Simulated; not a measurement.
# BiSI2, r2SCAN: a self-consistent calculation at fixed positions

Program: an electronic-structure code (development build), plane waves with its own PAW datasets. The system is an isolated atom, molecule or cluster in a periodic box.

## Input

Lengths are in Å, energies in eV and positions fractional. Keys for the starting density, mixing and convergence are left out.

```yaml
crystal:
  lattice:
    - [12.736161, 0.0, 0.0]
    - [0.0, 12.736161, 0.0]
    - [0.0, 0.0, 12.736161]
  atoms:
    - { symbol: Bi, position: [0.5, 0.5, 0.5] }
    - { symbol: S, position: [0.654560403, 0.5, 0.563496012] }
    - { symbol: I, position: [0.397168543, 0.678109309, 0.584489783] }
    - { symbol: I, position: [0.397168543, 0.321890691, 0.584489783] }
kpoints:
  mp_grid: { grid: [1, 1, 1], shift: [0.0, 0.0, 0.0] }
magnetization:
  spin_polarized: false
scf:
  occupations: { method: fermi_dirac, width: 0.0926 }
  lower_state_search: "off"
hamiltonian:
  pseudopotentials: { kind: paw }
  xc: r2scan
total_charge: -1
basis:
  ecutwfc: 500
```

## Result

- Free energy: -28376.0468 eV per cell, -7094.0117 eV per atom (its zero depends on the PAW datasets)
- Energy extrapolated to zero smearing: -28376.0468 eV per cell
- Valence electrons: 56
- k-points at the start of the run: 1
- Spin: not polarised

Electrons near each atom are the smooth valence density's integral over a sphere (radii in Å: Bi 1.40, S 1.32, I 1.40). The spheres may overlap, only waves up to 11 Å⁻¹ are summed, and the values aren't ionic charges.

| Atom | Electrons |
|---|---|
| Bi 1 | 13.07 |
| S 2 | 5.52 |
| I 3 | 15.13 |
| I 4 | 15.13 |

Long-wave Fourier components of the smooth valence density, as its integral over the cell times exp(-iG·r), in electrons:

| h k l | d, Å | Re | Im |
|---|---|---|---|
| 0 0 1 | 12.736 | -48.7 | 19.3 |
| 0 1 0 | 12.736 | -34.8 | 0.00 |
| 1 0 0 | 12.736 | -44.3 | -15.1 |
| 0 1 1 | 9.006 | 31.0 | -9.37 |
| 0 1 -1 | 9.006 | 31.0 | 9.37 |
| 1 0 1 | 9.006 | 46.7 | -1.94 |
| 1 0 -1 | 9.006 | 30.8 | 26.7 |
| 1 1 0 | 9.006 | 28.0 | 3.71 |
| 1 -1 0 | 9.006 | 28.0 | 3.71 |
| 1 1 1 | 7.353 | -27.6 | 3.80 |
| 1 1 -1 | 7.353 | -22.8 | -9.55 |
| 1 -1 1 | 7.353 | -27.6 | 3.80 |
| 1 -1 -1 | 7.353 | -22.8 | -9.55 |
| 0 0 2 | 6.368 | 30.9 | -30.0 |

This state isn't known to be the ground state.
